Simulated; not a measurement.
# C4F4H4Hg4, r2SCAN: a self-consistent calculation at fixed positions

Program: an electronic-structure code (development build), plane waves with its own PAW datasets. The cell is a known structure type with other elements put in, at an estimated volume. It was generated, and needn't be a real material.

## Input

Lengths are in Å, energies in eV and positions fractional. Keys for the starting density, mixing and convergence are left out.

```yaml
crystal:
  lattice:
    - [5.001188, 0.0, 0.0]
    - [0.0, 5.965552, 0.0]
    - [0.0, 0.0, 6.909762]
  atoms:
    - { symbol: C, position: [0.5348, 0.0965, 0.1222] }
    - { symbol: C, position: [0.9652, 0.9035, 0.6222] }
    - { symbol: C, position: [0.0348, 0.4035, 0.8778] }
    - { symbol: C, position: [0.4652, 0.5965, 0.3778] }
    - { symbol: F, position: [0.4099, 0.1076, 0.6233] }
    - { symbol: F, position: [0.0901, 0.8924, 0.1233] }
    - { symbol: F, position: [0.9099, 0.3924, 0.3767] }
    - { symbol: F, position: [0.5901, 0.6076, 0.8767] }
    - { symbol: H, position: [0.3565, 0.0076, 0.1305] }
    - { symbol: H, position: [0.1435, 0.9924, 0.6305] }
    - { symbol: H, position: [0.8565, 0.4924, 0.8695] }
    - { symbol: H, position: [0.6435, 0.5076, 0.3695] }
    - { symbol: Hg, position: [0.2459, 0.5066, 0.6159] }
    - { symbol: Hg, position: [0.2541, 0.4934, 0.1159] }
    - { symbol: Hg, position: [0.7459, 0.9934, 0.3841] }
    - { symbol: Hg, position: [0.7541, 0.0066, 0.8841] }
kpoints:
  mp_grid: { grid: [4, 3, 3], shift: [0.5, 0.5, 0.5] }
magnetization:
  spin_polarized: false
scf:
  occupations: { method: fermi_dirac, width: 0.0268 }
  lower_state_search: "off"
hamiltonian:
  pseudopotentials: { kind: paw }
  xc: r2scan
total_charge: 1
basis:
  ecutwfc: 500
```

## Result

- Free energy: -59607.7346 eV per cell, -3725.4834 eV per atom (its zero depends on the PAW datasets)
- Energy extrapolated to zero smearing: -59607.7207 eV per cell
- Valence electrons: 127
- k-points at the start of the run: 8
- Spin: not polarised

Electrons near each atom are the smooth valence density's integral over a sphere (radii in Å: C 1.06, F 0.96, H 0.66, Hg 1.40). The spheres may overlap, only waves up to 11 Å⁻¹ are summed, and the values aren't ionic charges.

| Atom | Electrons |
|---|---|
| C 1 | 3.74 |
| C 2 | 3.74 |
| C 3 | 3.74 |
| C 4 | 3.74 |
| F 5 | 6.65 |
| F 6 | 6.65 |
| F 7 | 6.65 |
| F 8 | 6.65 |
| H 9 | 0.96 |
| H 10 | 0.96 |
| H 11 | 0.96 |
| H 12 | 0.96 |
| Hg 13 | 18.58 |
| Hg 14 | 18.58 |
| Hg 15 | 18.58 |
| Hg 16 | 18.58 |

Long-wave Fourier components of the smooth valence density, as its integral over the cell times exp(-iG·r), in electrons:

| h k l | d, Å | Re | Im |
|---|---|---|---|
| 0 1 1 | 4.516 | 0.00 | 4.07 |
| 0 1 -1 | 4.516 | 0.00 | 4.07 |
| 1 0 1 | 4.051 | 0.00 | -4.44 |
| 1 0 -1 | 4.051 | 0.00 | 4.44 |
| 1 1 0 | 3.833 | 0.00 | 48.1 |
| 1 -1 0 | 3.833 | 0.00 | 48.1 |
| 0 0 2 | 3.455 | 6.96 | 0.00 |
| 1 1 1 | 3.352 | 5.03 | -4.77 |
| 1 1 -1 | 3.352 | 5.03 | 4.77 |
| 1 -1 1 | 3.352 | 5.03 | 4.77 |
| 1 -1 -1 | 3.352 | 5.03 | -4.77 |
| 0 1 2 | 2.990 | 0.00 | 22.3 |
| 0 1 -2 | 2.990 | 0.00 | -22.3 |
| 0 2 0 | 2.983 | 59.8 | 0.00 |

This state isn't known to be the ground state.
